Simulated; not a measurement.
# Ru2Bi4, a composed functional: a self-consistent calculation at fixed positions

Program: an electronic-structure code (development build), plane waves with its own PAW datasets. The cell is a known structure type with other elements put in, at an estimated volume. It was generated, and needn't be a real material.

## Input

Lengths are in Å, energies in eV and positions fractional. Keys for the starting density, mixing and convergence are left out.

```yaml
crystal:
  lattice:
    - [0.0, 4.15092712, 0.0]
    - [6.57733374, -2.07546305, 0.0]
    - [1.07928222, 0.0, -5.558509]
  atoms:
    - { symbol: Ru, position: [0.23124, 0.46248, 0.6517] }
    - { symbol: Ru, position: [0.76876, 0.53752, 0.3483] }
    - { symbol: Bi, position: [0.41717, 0.83434, 0.3019] }
    - { symbol: Bi, position: [0.58283, 0.16566, 0.6981] }
    - { symbol: Bi, position: [0.15928, 0.31856, 0.17996] }
    - { symbol: Bi, position: [0.84072, 0.68144, 0.82004] }
kpoints:
  mp_grid: { grid: [5, 3, 3], shift: [0.0, 0.0, 0.5] }
magnetization:
  spin_polarized: false
scf:
  occupations: { method: fermi_dirac, width: 0.0246 }
  lower_state_search: "off"
hamiltonian:
  pseudopotentials: { kind: paw }
  xc: { exchange: r2scan, correlation: pbe }
basis:
  ecutwfc: 500
```

## Result

- Free energy: -61416.0853 eV per cell, -10236.0142 eV per atom (its zero depends on the PAW datasets)
- Energy extrapolated to zero smearing: -61416.0784 eV per cell
- Valence electrons: 92
- k-points at the start of the run: 23
- Spin: not polarised

Electrons near each atom are the smooth valence density's integral over a sphere (radii in Å: Ru 1.40, Bi 1.40). The spheres may overlap, only waves up to 11 Å⁻¹ are summed, and the values aren't ionic charges.

| Atom | Electrons |
|---|---|
| Ru 1 | 15.24 |
| Ru 2 | 15.24 |
| Bi 3 | 12.83 |
| Bi 4 | 12.83 |
| Bi 5 | 12.85 |
| Bi 6 | 12.85 |

Long-wave Fourier components of the smooth valence density, as its integral over the cell times exp(-iG·r), in electrons:

| h k l | d, Å | Re | Im |
|---|---|---|---|
| 0 1 0 | 6.457 | -25.5 | 0.00 |
| 0 0 1 | 5.559 | -13.3 | 0.00 |
| 0 1 1 | 4.676 | 11.7 | 0.00 |
| 1 -1 0 | 3.952 | -3.76 | 0.00 |
| 1 0 0 | 3.952 | -3.76 | 0.00 |
| 0 1 -1 | 3.864 | 2.10 | 0.00 |
| 1 -1 -1 | 3.313 | 3.11 | 0.00 |
| 1 0 1 | 3.313 | 3.11 | 0.00 |
| 0 2 0 | 3.228 | -0.94 | 0.00 |
| 1 0 -1 | 3.136 | 11.0 | 0.00 |
| 1 -1 1 | 3.136 | 11.0 | 0.00 |
| 0 2 1 | 3.056 | 4.93 | 0.00 |
| 1 1 0 | 2.988 | -22.3 | 0.00 |
| 1 -2 0 | 2.988 | -22.3 | 0.00 |

This state isn't known to be the ground state.
